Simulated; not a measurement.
# Fe7Mo6, PBE: a self-consistent calculation at fixed positions

Program: an electronic-structure code (development build), plane waves with its own PAW datasets. The cell is strained, with displaced atoms. It was generated, and needn't be a real material.

## Input

Lengths are in Å, energies in eV and positions fractional. Keys for the starting density, mixing and convergence are left out.

```yaml
crystal:
  lattice:
    - [4.797938, 0.052136, -0.069078]
    - [-2.353818, 3.973256, 0.025856]
    - [-2.51023, 1.288707, 8.909198]
  atoms:
    - { symbol: Fe, position: [0.045482, 0.047351, 0.982411] }
    - { symbol: Fe, position: [0.606937, 0.883659, 0.768255] }
    - { symbol: Fe, position: [0.079238, 0.808998, 0.77459] }
    - { symbol: Fe, position: [0.053043, 0.328381, 0.781693] }
    - { symbol: Fe, position: [0.902875, 0.539064, 0.269668] }
    - { symbol: Fe, position: [0.915918, 0.149736, 0.205596] }
    - { symbol: Fe, position: [0.429262, 0.134345, 0.245118] }
    - { symbol: Mo, position: [0.215512, 0.817917, 0.510653] }
    - { symbol: Mo, position: [0.818378, 0.167896, 0.504508] }
    - { symbol: Mo, position: [0.433021, 0.751896, 0.058377] }
    - { symbol: Mo, position: [0.689544, 0.32864, 0.948945] }
    - { symbol: Mo, position: [0.478885, 0.581703, 0.333949] }
    - { symbol: Mo, position: [0.496014, 0.438071, 0.64287] }
kpoints:
  mp_grid: { grid: [5, 5, 2], shift: [0.5, 0.5, 0.5] }
magnetization:
  spin_polarized: false
scf:
  occupations: { method: fermi_dirac }
  lower_state_search: "off"
hamiltonian:
  pseudopotentials: { kind: paw }
  xc: pbe
basis:
  ecutwfc: 420
```

## Result

- Free energy: -61095.0380 eV per cell, -4699.6183 eV per atom (its zero depends on the PAW datasets)
- Energy extrapolated to zero smearing: -61094.7605 eV per cell
- Valence electrons: 196
- k-points at the start of the run: 25
- Spin: not polarised

Electrons near each atom are the smooth valence density's integral over a sphere (radii in Å: Fe 1.40, Mo 1.40). The spheres may overlap, only waves up to 11 Å⁻¹ are summed, and the values aren't ionic charges.

| Atom | Electrons |
|---|---|
| Fe 1 | 16.45 |
| Fe 2 | 16.58 |
| Fe 3 | 16.35 |
| Fe 4 | 16.97 |
| Fe 5 | 16.77 |
| Fe 6 | 16.56 |
| Fe 7 | 16.58 |
| Mo 8 | 12.90 |
| Mo 9 | 12.91 |
| Mo 10 | 12.95 |
| Mo 11 | 12.92 |
| Mo 12 | 13.11 |
| Mo 13 | 12.91 |

Long-wave Fourier components of the smooth valence density, as its integral over the cell times exp(-iG·r), in electrons:

| h k l | d, Å | Re | Im |
|---|---|---|---|
| 0 0 1 | 8.875 | 9.05 | 1.42 |
| 0 0 2 | 4.437 | -34.2 | 6.92 |
| 1 0 0 | 4.087 | 10.3 | 5.39 |
| 1 -1 -1 | 4.040 | 16.5 | -0.79 |
| 1 0 -1 | 3.995 | 3.97 | -5.52 |
| 0 1 0 | 3.956 | 11.3 | -8.91 |
| 1 -1 0 | 3.871 | -10.6 | 9.34 |
| 0 1 1 | 3.826 | 0.82 | -0.98 |
| 1 -1 -2 | 3.509 | -3.20 | 2.75 |
| 1 0 1 | 3.482 | 15.6 | 9.71 |
| 0 1 -1 | 3.433 | 25.9 | -11.1 |
| 1 0 -2 | 3.318 | -1.13 | -13.9 |
| 1 -1 1 | 3.201 | -1.84 | 9.81 |
| 0 1 2 | 3.192 | 7.80 | -3.83 |

This state isn't known to be the ground state.
